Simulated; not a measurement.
# S8Ga2In2Cd2, PBE: a self-consistent calculation at fixed positions

Program: an electronic-structure code (development build), plane waves with its own PAW datasets. The cell is strained, with displaced atoms. It was generated, and needn't be a real material.

## Input

Lengths are in Å, energies in eV and positions fractional. Keys for the starting density, mixing and convergence are left out.

```yaml
crystal:
  lattice:
    - [5.793405, 3.343186, -0.003139]
    - [-1.929511, 3.340373, -0.002554]
    - [3.860509, -0.008729, 12.554891]
  atoms:
    - { symbol: S, position: [0.313951, 0.676876, 0.338997] }
    - { symbol: S, position: [0.821768, 0.148664, 0.349251] }
    - { symbol: S, position: [0.116132, 0.529699, 0.106761] }
    - { symbol: S, position: [0.625757, 0.069541, 0.105661] }
    - { symbol: Ga, position: [0.004056, 0.676082, 0.291482] }
    - { symbol: Ga, position: [0.524009, 0.109389, 0.286266] }
    - { symbol: In, position: [0.282199, 0.366668, 0.797555] }
    - { symbol: In, position: [0.750072, 0.921537, 0.813772] }
    - { symbol: Cd, position: [0.214399, 0.740218, 0.535095] }
    - { symbol: Cd, position: [0.736653, 0.299666, 0.545142] }
    - { symbol: S, position: [0.359471, 0.986741, 0.918249] }
    - { symbol: S, position: [0.887108, 0.464012, 0.917275] }
    - { symbol: S, position: [0.370381, 0.281237, 0.60392] }
    - { symbol: S, position: [0.855409, 0.795456, 0.623067] }
kpoints:
  mp_grid: { grid: [3, 5, 2], shift: [0.5, 0.0, 0.0] }
magnetization:
  spin_polarized: false
scf:
  occupations: { method: fermi_dirac }
  lower_state_search: "off"
hamiltonian:
  pseudopotentials: { kind: paw }
  xc: pbe
basis:
  ecutwfc: 420
```

## Result

- Free energy: -42488.8782 eV per cell, -3034.9199 eV per atom (its zero depends on the PAW datasets)
- Energy extrapolated to zero smearing: -42488.7731 eV per cell
- Valence electrons: 140
- k-points at the start of the run: 16
- Spin: not polarised

Electrons near each atom are the smooth valence density's integral over a sphere (radii in Å: S 1.32, Ga 1.40, In 1.40, Cd 1.40). The spheres may overlap, only waves up to 11 Å⁻¹ are summed, and the values aren't ionic charges.

| Atom | Electrons |
|---|---|
| S 1 | 5.46 |
| S 2 | 5.55 |
| S 3 | 5.04 |
| S 4 | 5.07 |
| Ga 5 | 12.35 |
| Ga 6 | 12.20 |
| In 7 | 11.46 |
| In 8 | 11.46 |
| Cd 9 | 18.96 |
| Cd 10 | 19.04 |
| S 11 | 5.15 |
| S 12 | 5.11 |
| S 13 | 5.54 |
| S 14 | 5.62 |

Long-wave Fourier components of the smooth valence density, as its integral over the cell times exp(-iG·r), in electrons:

| h k l | d, Å | Re | Im |
|---|---|---|---|
| 0 0 1 | 12.555 | -31.0 | 5.03 |
| 1 0 0 | 6.465 | 1.08 | 1.89 |
| 1 0 1 | 6.462 | -2.52 | -1.32 |
| 0 0 2 | 6.278 | -0.95 | 5.72 |
| 1 0 -1 | 5.228 | -2.47 | 1.76 |
| 1 0 2 | 5.223 | 4.46 | -1.75 |
| 0 0 3 | 4.185 | -17.2 | 33.5 |
| 1 0 -2 | 4.018 | 2.90 | -0.68 |
| 1 0 3 | 4.014 | -3.11 | 2.76 |
| 0 1 -1 | 3.814 | -0.08 | 0.22 |
| 0 1 0 | 3.812 | 0.18 | -0.18 |
| 0 1 -2 | 3.505 | -5.49 | -6.38 |
| 0 1 1 | 3.502 | 10.5 | -5.81 |
| 2 0 1 | 3.344 | 8.27 | -33.8 |

This state isn't known to be the ground state.
